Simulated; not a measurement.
# Se2Na4, r2SCAN: a self-consistent calculation at fixed positions

Program: an electronic-structure code (development build), plane waves with its own PAW datasets. The cell is strained, with displaced atoms. It was generated, and needn't be a real material.

## Input

Lengths are in Å, energies in eV and positions fractional. Keys for the starting density, mixing and convergence are left out.

```yaml
crystal:
  lattice:
    - [-3.27732, 0.100979, 3.298053]
    - [3.299934, 0.019011, 3.320667]
    - [-0.081968, 6.846151, 0.119989]
  atoms:
    - { symbol: Se, position: [0.007715, 0.039352, 0.019828] }
    - { symbol: Se, position: [0.549689, 0.503115, 0.50537] }
    - { symbol: Na, position: [0.042775, 0.4569, 0.259978] }
    - { symbol: Na, position: [0.491757, 0.980941, 0.769765] }
    - { symbol: Na, position: [0.959191, 0.494196, 0.692178] }
    - { symbol: Na, position: [0.493414, 0.979952, 0.265158] }
kpoints:
  mp_grid: { grid: [4, 4, 3], shift: [0.0, 0.0, 0.0] }
magnetization:
  spin_polarized: false
scf:
  occupations: { method: fermi_dirac, width: 0.1277 }
  lower_state_search: "off"
hamiltonian:
  pseudopotentials: { kind: paw }
  xc: r2scan
basis:
  ecutwfc: 500
```

## Result

- Free energy: -16917.3387 eV per cell, -2819.5564 eV per atom (its zero depends on the PAW datasets)
- Energy extrapolated to zero smearing: -16917.3387 eV per cell
- Valence electrons: 68
- k-points at the start of the run: 26
- Spin: not polarised

Electrons near each atom are the smooth valence density's integral over a sphere (radii in Å: Se 1.40, Na 1.40). The spheres may overlap, only waves up to 11 Å⁻¹ are summed, and the values aren't ionic charges.

| Atom | Electrons |
|---|---|
| Se 1 | 15.11 |
| Se 2 | 15.20 |
| Na 3 | 8.37 |
| Na 4 | 8.28 |
| Na 5 | 8.44 |
| Na 6 | 8.31 |

Long-wave Fourier components of the smooth valence density, as the integral over the cell of the density times exp(-iG·r), in electrons:

| h k l | d, Å | Re | Im |
|---|---|---|---|
| 0 0 1 | 6.841 | -3.24 | -1.92 |
| 0 1 0 | 4.681 | -0.26 | -3.55 |
| 1 0 0 | 4.646 | 0.12 | 2.76 |
| 1 0 1 | 3.922 | 18.0 | -7.56 |
| 0 1 1 | 3.877 | 26.2 | -4.92 |
| 0 1 -1 | 3.849 | 30.2 | -1.33 |
| 1 0 -1 | 3.770 | 25.0 | -2.66 |
| 0 0 2 | 3.421 | -2.36 | -4.47 |
| 1 1 0 | 3.308 | -4.97 | -11.5 |
| 1 -1 0 | 3.288 | -3.88 | 2.02 |
| 1 1 1 | 3.021 | 4.06 | 0.82 |
| 1 -1 1 | 2.992 | 7.88 | 4.25 |
| 1 1 -1 | 2.937 | 0.97 | 1.26 |
| 1 -1 -1 | 2.935 | -2.61 | 6.81 |

This state isn't known to be the ground state.
